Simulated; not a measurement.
# ScOHCl2, PBE: a self-consistent calculation at fixed positions

Program: an electronic-structure code (development build), plane waves with its own PAW datasets. The system is an isolated atom, molecule or cluster in a periodic box.

## Input

Lengths are in Å, energies in eV and positions fractional. Keys for the starting density, mixing and convergence are left out.

```yaml
crystal:
  lattice:
    - [16.957928, 0.0, 0.0]
    - [0.0, 16.957928, 0.0]
    - [0.0, 0.0, 16.957928]
  atoms:
    - { symbol: Sc, position: [0.5, 0.5, 0.5] }
    - { symbol: O, position: [0.641007153, 0.5, 0.5] }
    - { symbol: H, position: [0.665184635, 0.5, 0.551893133] }
    - { symbol: Cl, position: [0.426550878, 0.627217612, 0.5] }
    - { symbol: Cl, position: [0.426550878, 0.372782388, 0.5] }
kpoints:
  mp_grid: { grid: [1, 1, 1], shift: [0.0, 0.0, 0.0] }
magnetization:
  spin_polarized: false
scf:
  occupations: { method: fermi_dirac }
  lower_state_search: "off"
hamiltonian:
  pseudopotentials: { kind: paw }
  xc: pbe
total_charge: -1
basis:
  ecutwfc: 420
```

## Result

- Free energy: -4884.7253 eV per cell, -976.9451 eV per atom (its zero depends on the PAW datasets)
- Energy extrapolated to zero smearing: -4884.6551 eV per cell
- Valence electrons: 33
- k-points at the start of the run: 1
- Spin: not polarised

Electrons near each atom are the smooth valence density's integral over a sphere (radii in Å: Sc 1.40, O 0.95, H 0.66, Cl 1.28). The spheres may overlap, only waves up to 11 Å⁻¹ are summed, and the values aren't ionic charges.

| Atom | Electrons |
|---|---|
| Sc 1 | 9.34 |
| O 2 | 5.72 |
| H 3 | 1.05 |
| Cl 4 | 6.19 |
| Cl 5 | 6.19 |

Long-wave Fourier components of the smooth valence density, as its integral over the cell times exp(-iG·r), in electrons:

| h k l | d, Å | Re | Im |
|---|---|---|---|
| 0 0 1 | 16.958 | -32.2 | 0.27 |
| 0 1 0 | 16.958 | -27.9 | 0.00 |
| 1 0 0 | 16.958 | -27.9 | -0.70 |
| 0 1 1 | 11.991 | 27.2 | -0.26 |
| 0 1 -1 | 11.991 | 27.2 | 0.26 |
| 1 0 1 | 11.991 | 27.0 | 0.49 |
| 1 0 -1 | 11.991 | 27.5 | 0.80 |
| 1 1 0 | 11.991 | 23.5 | -1.29 |
| 1 -1 0 | 11.991 | 23.5 | -1.29 |
| 1 1 1 | 9.791 | -22.7 | 1.44 |
| 1 1 -1 | 9.791 | -23.1 | 1.14 |
| 1 -1 1 | 9.791 | -22.7 | 1.44 |
| 1 -1 -1 | 9.791 | -23.1 | 1.14 |
| 0 0 2 | 8.479 | 30.0 | -0.47 |

This state isn't known to be the ground state.
